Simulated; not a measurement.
# O8V2Sb2, BLYP: a self-consistent calculation at fixed positions

Program: an electronic-structure code (development build), plane waves with its own PAW datasets. The cell is a known structure type with other elements put in, at an estimated volume. It was generated, and needn't be a real material.

## Input

Lengths are in Å, energies in eV and positions fractional. Keys for the starting density, mixing and convergence are left out.

```yaml
crystal:
  lattice:
    - [2.729705, 4.056155, 0.0]
    - [2.729705, -4.056155, 0.0]
    - [0.0, 0.0, -6.558367]
  atoms:
    - { symbol: O, position: [0.2449, 0.7551, 0.9511] }
    - { symbol: O, position: [0.7551, 0.2449, 0.4511] }
    - { symbol: O, position: [0.7551, 0.2449, 0.0489] }
    - { symbol: O, position: [0.2449, 0.7551, 0.5489] }
    - { symbol: V, position: [0.0, 0.0, 0.0] }
    - { symbol: V, position: [0.0, 0.0, 0.5] }
    - { symbol: O, position: [0.7118, 0.7756, 0.75] }
    - { symbol: O, position: [0.2882, 0.2244, 0.25] }
    - { symbol: O, position: [0.7756, 0.7118, 0.25] }
    - { symbol: O, position: [0.2244, 0.2882, 0.75] }
    - { symbol: Sb, position: [0.351, 0.649, 0.75] }
    - { symbol: Sb, position: [0.649, 0.351, 0.25] }
kpoints:
  mp_grid: { grid: [4, 4, 3], shift: [0.5, 0.5, 0.5] }
magnetization:
  spin_polarized: false
scf:
  occupations: { method: fermi_dirac }
  lower_state_search: "off"
hamiltonian:
  pseudopotentials: { kind: paw }
  xc: blyp
basis:
  ecutwfc: 420
```

## Result

- Free energy: -23374.5779 eV per cell, -1947.8815 eV per atom (its zero depends on the PAW datasets)
- Energy extrapolated to zero smearing: -23374.3227 eV per cell
- Valence electrons: 104
- k-points at the start of the run: 12
- Spin: not polarised

Electrons near each atom are the smooth valence density's integral over a sphere (radii in Å: O 0.95, V 1.40, Sb 1.40). The spheres may overlap, only waves up to 11 Å⁻¹ are summed, and the values aren't ionic charges.

| Atom | Electrons |
|---|---|
| O 1 | 6.11 |
| O 2 | 6.11 |
| O 3 | 6.11 |
| O 4 | 6.11 |
| V 5 | 12.18 |
| V 6 | 12.18 |
| O 7 | 6.02 |
| O 8 | 6.02 |
| O 9 | 6.02 |
| O 10 | 6.02 |
| Sb 11 | 17.66 |
| Sb 12 | 17.66 |

Long-wave Fourier components of the smooth valence density, as its integral over the cell times exp(-iG·r), in electrons:

| h k l | d, Å | Re | Im |
|---|---|---|---|
| 0 1 0 | 4.529 | 7.03 | 0.00 |
| 1 0 0 | 4.529 | 7.03 | 0.00 |
| 1 -1 0 | 4.056 | 11.3 | 0.00 |
| 0 1 1 | 3.727 | -22.5 | 0.00 |
| 0 1 -1 | 3.727 | 22.5 | 0.00 |
| 1 0 1 | 3.727 | 22.5 | 0.00 |
| 1 0 -1 | 3.727 | -22.5 | 0.00 |
| 1 -1 1 | 3.450 | -25.6 | 0.00 |
| 1 -1 -1 | 3.450 | 25.6 | 0.00 |
| 0 0 2 | 3.279 | -4.68 | 0.00 |
| 1 1 0 | 2.730 | 31.6 | 0.00 |
| 0 1 2 | 2.656 | 25.7 | 0.00 |
| 0 1 -2 | 2.656 | 25.7 | 0.00 |
| 1 0 2 | 2.656 | 25.7 | 0.00 |

This state isn't known to be the ground state.
